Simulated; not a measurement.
# Tl8Sr3, PBE: a self-consistent calculation at fixed positions

Program: an electronic-structure code (development build), plane waves with its own PAW datasets. The cell is a crystal's, with a point defect. It was generated, and needn't be a real material.

## Input

Lengths are in Å, energies in eV and positions fractional. Keys for the starting density, mixing and convergence are left out.

```yaml
crystal:
  lattice:
    - [7.549572, 4.570404, -0.154666]
    - [-2.528049, 4.590367, -0.108304]
    - [-0.03754, -0.224198, 8.059304]
  atoms:
    - { symbol: Tl, position: [0.183786, 0.46519, 0.44995] }
    - { symbol: Tl, position: [0.6676, 0.038708, 0.459755] }
    - { symbol: Tl, position: [0.344501, 0.00477, 0.981397] }
    - { symbol: Tl, position: [0.847454, 0.500248, 0.957171] }
    - { symbol: Tl, position: [0.193171, 0.477833, 0.057251] }
    - { symbol: Tl, position: [0.672925, 0.979667, 0.049386] }
    - { symbol: Tl, position: [0.356477, 0.99075, 0.57871] }
    - { symbol: Tl, position: [0.837703, 0.52093, 0.538833] }
    - { symbol: Sr, position: [0.012679, 0.041778, 0.238775] }
    - { symbol: Sr, position: [0.015509, 0.989377, 0.753947] }
    - { symbol: Sr, position: [0.495802, 0.520755, 0.772014] }
kpoints:
  mp_grid: { grid: [2, 4, 3], shift: [0.5, 0.5, 0.0] }
magnetization:
  spin_polarized: false
scf:
  occupations: { method: fermi_dirac }
  lower_state_search: "off"
hamiltonian:
  pseudopotentials: { kind: paw }
  xc: pbe
basis:
  ecutwfc: 420
```

## Result

- Free energy: -102187.5370 eV per cell, -9289.7761 eV per atom (its zero depends on the PAW datasets)
- Energy extrapolated to zero smearing: -102187.4420 eV per cell
- Valence electrons: 134
- k-points at the start of the run: 12
- Spin: not polarised

Electrons near each atom are the smooth valence density's integral over a sphere (radii in Å: Tl 1.40, Sr 1.40). The spheres may overlap, only waves up to 11 Å⁻¹ are summed, and the values aren't ionic charges.

| Atom | Electrons |
|---|---|
| Tl 1 | 11.31 |
| Tl 2 | 11.28 |
| Tl 3 | 11.38 |
| Tl 4 | 11.33 |
| Tl 5 | 11.35 |
| Tl 6 | 11.30 |
| Tl 7 | 11.35 |
| Tl 8 | 11.31 |
| Sr 9 | 8.04 |
| Sr 10 | 8.02 |
| Sr 11 | 8.04 |

Long-wave Fourier components of the smooth valence density, as its integral over the cell times exp(-iG·r), in electrons:

| h k l | d, Å | Re | Im |
|---|---|---|---|
| 1 0 0 | 8.814 | 5.33 | -2.28 |
| 0 0 1 | 8.050 | 2.89 | 7.16 |
| 1 0 -1 | 6.048 | 0.34 | 6.41 |
| 1 0 1 | 5.845 | -0.66 | -10.2 |
| 0 1 0 | 5.233 | 7.04 | -3.62 |
| 1 1 0 | 4.580 | -21.8 | -0.88 |
| 0 1 -1 | 4.473 | 5.72 | 6.53 |
| 1 -1 0 | 4.423 | -15.2 | 3.96 |
| 2 0 0 | 4.407 | -17.6 | 4.29 |
| 0 1 1 | 4.307 | -3.94 | -2.17 |
| 1 1 -1 | 4.077 | -16.5 | -8.13 |
| 0 0 2 | 4.025 | 40.1 | -5.38 |
| 2 0 -1 | 3.922 | 17.3 | -7.42 |
| 1 -1 1 | 3.906 | 22.0 | 4.87 |

This state isn't known to be the ground state.
